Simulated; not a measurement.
# InNHo3, PBE: a self-consistent calculation at fixed positions

Program: an electronic-structure code (development build), plane waves with its own PAW datasets. The cell is strained, with displaced atoms. It was generated, and needn't be a real material.

## Input

Lengths are in Å, energies in eV and positions fractional. Keys for the starting density, mixing and convergence are left out.

```yaml
crystal:
  lattice:
    - [4.6805, 0.006068, 0.004329]
    - [0.006068, 4.75145, -0.041247]
    - [0.004329, -0.041247, 4.697443]
  atoms:
    - { symbol: In, position: [0.997833, 0.99163, 0.953838], spin: 0.0 }
    - { symbol: "N", position: [0.495914, 0.523238, 0.526499], spin: 0.0 }
    - { symbol: Ho, position: [0.512582, 0.539533, 0.990748], spin: 4.0 }
    - { symbol: Ho, position: [0.983645, 0.454826, 0.500361], spin: 4.0 }
    - { symbol: Ho, position: [0.474467, 0.98942, 0.541948], spin: 4.0 }
kpoints:
  mp_grid: { grid: [4, 4, 4], shift: [0.5, 0.5, 0.0] }
magnetization:
  spin_polarized: true
scf:
  occupations: { method: gaussian, width: 0.0475 }
hamiltonian:
  pseudopotentials: { kind: paw }
  xc: pbe
basis:
  ecutwfc: 420
```

## Result

- Free energy: -39943.3842 eV per cell, -7988.6768 eV per atom (its zero depends on the PAW datasets)
- Energy extrapolated to zero smearing: -39943.3789 eV per cell
- Valence electrons: 81
- k-points at the start of the run: 32
- Spin: collinear
- Total spin moment of the cell: about 11.0 μB

Electrons near each atom are the smooth valence density's integral over a sphere (radii in Å: In 1.40, N 1.02, Ho 1.40). The spheres may overlap, only waves up to 11 Å⁻¹ are summed, and the values aren't ionic charges. The spin moments are the program's own, from other spheres that don't overlap.

| Atom | Electrons | Spin moment, μB |
|---|---|---|
| In 1 | 11.67 | 0.00 |
| N 2 | 4.95 | 0.01 |
| Ho 3 | 19.07 | 3.59 |
| Ho 4 | 19.02 | 3.58 |
| Ho 5 | 19.08 | 3.58 |

Long-wave Fourier components of the smooth valence density, as the integral over the cell of the density times exp(-iG·r), in electrons:

| h k l | d, Å | Re | Im |
|---|---|---|---|
| 0 1 0 | 4.751 | -9.96 | 1.75 |
| 0 0 1 | 4.697 | -10.9 | 9.19 |
| 1 0 0 | 4.681 | -10.9 | 0.41 |
| 0 1 -1 | 3.370 | -1.74 | 1.88 |
| 1 1 0 | 3.339 | -1.74 | -13.2 |
| 1 -1 0 | 3.330 | -2.35 | 4.00 |
| 1 0 1 | 3.318 | -2.78 | -0.71 |
| 1 0 -1 | 3.312 | -3.83 | 4.83 |
| 0 1 1 | 3.311 | -3.04 | 11.1 |
| 1 1 -1 | 2.735 | 37.9 | 4.30 |
| 1 -1 1 | 2.734 | 40.5 | 0.12 |
| 1 1 1 | 2.707 | 39.5 | 4.22 |
| 1 -1 -1 | 2.699 | 39.8 | 0.26 |
| 0 2 0 | 2.375 | 38.9 | 1.95 |

A later search on this cell and these settings reached a state 1.3 meV per atom lower, so the state above isn't the ground state. An open f shell has many self-consistent states, and a run often ends in a higher one.
